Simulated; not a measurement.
# Zr2Ir4, a composed functional: a self-consistent calculation at fixed positions

Program: an electronic-structure code (development build), plane waves with its own PAW datasets. The cell matches entry 1538981 of the Crystallography Open Database, at 0.995 times its volume per atom.

## Input

Lengths are in Å, energies in eV and positions fractional. Keys for the starting density, mixing and convergence are left out.

```yaml
crystal:
  lattice:
    - [0.0, 3.66646891, 3.66646891]
    - [3.66646891, 0.0, 3.66646891]
    - [3.66646891, 3.66646891, 0.0]
  atoms:
    - { symbol: Zr, position: [0.0, 0.0, 0.0] }
    - { symbol: Zr, position: [0.25, 0.25, 0.25] }
    - { symbol: Ir, position: [0.625, 0.625, 0.625], spin: 0.7 }
    - { symbol: Ir, position: [0.125, 0.625, 0.625], spin: 0.7 }
    - { symbol: Ir, position: [0.625, 0.625, 0.125], spin: 0.7 }
    - { symbol: Ir, position: [0.625, 0.125, 0.625], spin: 0.7 }
  symmetry: { detect: false, time_reversal: true }
kpoints:
  mp_grid: { grid: [3, 3, 3], shift: [0, 0, 0] }
magnetization:
  spin_polarized: true
scf:
  occupations: { method: fermi_dirac }
hamiltonian:
  pseudopotentials: { kind: paw }
  xc: { exchange: pbesol, correlation: pbesol, exx: { coeff: 0.339 } }
basis:
  ecutwfc: 420
```

## Result

The hybrid ran on the mesh above. Its free energy and density were then corrected to a 4×4×4 mesh, by adding the change that a PBEsol run showed between the two meshes.

- Free energy: -55705.2469 eV per cell, -9284.2078 eV per atom (its zero depends on the PAW datasets)
- Valence electrons: 92
- k-points at the start of the run: 14
- Spin: collinear
- Total spin moment of the cell: about -0.1 μB

Electrons near each atom are the smooth valence density's integral over a sphere (radii in Å: Zr 1.40, Ir 1.40). The spheres may overlap, only waves up to 11 Å⁻¹ are summed, and the values aren't ionic charges. The spin moments are the program's own, from other spheres that don't overlap.

| Atom | Electrons | Spin moment, μB |
|---|---|---|
| Zr 1 | 9.91 | -0.02 |
| Zr 2 | 9.91 | -0.02 |
| Ir 3 | 16.37 | 0.00 |
| Ir 4 | 16.37 | 0.00 |
| Ir 5 | 16.37 | 0.00 |
| Ir 6 | 16.37 | 0.00 |

Long-wave Fourier components of the smooth valence density, as its integral over the cell times exp(-iG·r), in electrons:

| h k l | d, Å | Re | Im |
|---|---|---|---|
| 0 0 1 | 4.234 | -10.1 | 10.1 |
| 0 1 0 | 4.234 | -10.1 | 10.1 |
| 1 0 0 | 4.234 | -10.1 | 10.1 |
| 1 1 1 | 4.234 | -10.1 | -10.1 |
| 0 1 -1 | 2.593 | 9.45 | 0.00 |
| 1 0 -1 | 2.593 | 9.48 | 0.00 |
| 1 1 2 | 2.593 | 9.45 | 0.00 |
| 1 2 1 | 2.593 | 9.45 | 0.00 |
| 1 -1 0 | 2.593 | 9.48 | 0.00 |
| 2 1 1 | 2.593 | 9.48 | 0.00 |
| 0 1 2 | 2.211 | 13.3 | 13.3 |
| 0 2 1 | 2.211 | 13.3 | 13.3 |
| 1 0 2 | 2.211 | 13.3 | 13.3 |
| 1 1 -1 | 2.211 | 13.3 | -13.3 |

This state isn't known to be the ground state.
